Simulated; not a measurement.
# Ir6Cd5B2, a composed functional: a self-consistent calculation at fixed positions

Program: an electronic-structure code (development build), plane waves with its own PAW datasets. The cell is a known structure type with other elements put in, at an estimated volume. It was generated, and needn't be a real material.

## Input

Lengths are in Å, energies in eV and positions fractional. Keys for the starting density, mixing and convergence are left out.

```yaml
crystal:
  lattice:
    - [6.512043, 0.0, 0.0]
    - [-3.256021, 5.639597, 0.0]
    - [0.0, 0.0, 5.526001]
  atoms:
    - { symbol: Ir, position: [0.2551, 0.0, 0.2545] }
    - { symbol: Ir, position: [0.7449, 0.7449, 0.7455] }
    - { symbol: Ir, position: [0.0, 0.2551, 0.2545] }
    - { symbol: Ir, position: [0.2551, 0.0, 0.7455] }
    - { symbol: Ir, position: [0.7449, 0.7449, 0.2545] }
    - { symbol: Ir, position: [0.0, 0.2551, 0.7455] }
    - { symbol: Cd, position: [0.3333, 0.6667, 0.5] }
    - { symbol: Cd, position: [0.6667, 0.3333, 0.5] }
    - { symbol: Cd, position: [0.0, 0.5968, 0.0] }
    - { symbol: Cd, position: [0.5968, 0.0, 0.0] }
    - { symbol: Cd, position: [0.4032, 0.4032, 0.0] }
    - { symbol: B, position: [0.0, 0.0, 0.0] }
    - { symbol: B, position: [0.0, 0.0, 0.5] }
kpoints:
  mp_grid: { grid: [3, 3, 3], shift: [0.0, 0.0, 0.0] }
magnetization:
  spin_polarized: false
scf:
  occupations: { method: fermi_dirac }
  lower_state_search: "off"
hamiltonian:
  pseudopotentials: { kind: paw }
  xc: { exchange: { rpw86: 0.53, slater: 0.47 }, correlation: lda }
basis:
  ecutwfc: 420
```

## Result

- Free energy: -112904.7505 eV per cell, -8684.9808 eV per atom (its zero depends on the PAW datasets)
- Energy extrapolated to zero smearing: -112904.5732 eV per cell
- Valence electrons: 208
- k-points at the start of the run: 8
- Spin: not polarised

Electrons near each atom are the smooth valence density's integral over a sphere (radii in Å: Ir 1.40, Cd 1.40, B 1.15). The spheres may overlap, only waves up to 11 Å⁻¹ are summed, and the values aren't ionic charges.

| Atom | Electrons |
|---|---|
| Ir 1 | 16.25 |
| Ir 2 | 16.25 |
| Ir 3 | 16.25 |
| Ir 4 | 16.25 |
| Ir 5 | 16.25 |
| Ir 6 | 16.25 |
| Cd 7 | 18.90 |
| Cd 8 | 18.90 |
| Cd 9 | 19.14 |
| Cd 10 | 19.14 |
| Cd 11 | 19.14 |
| B 12 | 3.40 |
| B 13 | 3.45 |

Long-wave Fourier components of the smooth valence density, as its integral over the cell times exp(-iG·r), in electrons:

| h k l | d, Å | Re | Im |
|---|---|---|---|
| 0 1 0 | 5.640 | 2.95 | 0.00 |
| 1 0 0 | 5.640 | 2.95 | 0.00 |
| 1 -1 0 | 5.640 | 2.93 | 0.00 |
| 0 0 1 | 5.526 | 15.1 | 0.00 |
| 1 0 1 | 3.947 | 4.94 | 0.00 |
| 1 0 -1 | 3.947 | 4.94 | 0.00 |
| 0 1 1 | 3.947 | 4.94 | 0.00 |
| 0 1 -1 | 3.947 | 4.94 | 0.00 |
| 1 -1 1 | 3.947 | 4.96 | 0.00 |
| 1 -1 -1 | 3.947 | 4.96 | 0.00 |
| 1 1 0 | 3.256 | -9.77 | -14.8 |
| 2 -1 0 | 3.256 | -9.77 | 14.8 |
| 1 -2 0 | 3.256 | -9.77 | -14.8 |
| 0 2 0 | 2.820 | -7.28 | 0.00 |

This state isn't known to be the ground state.
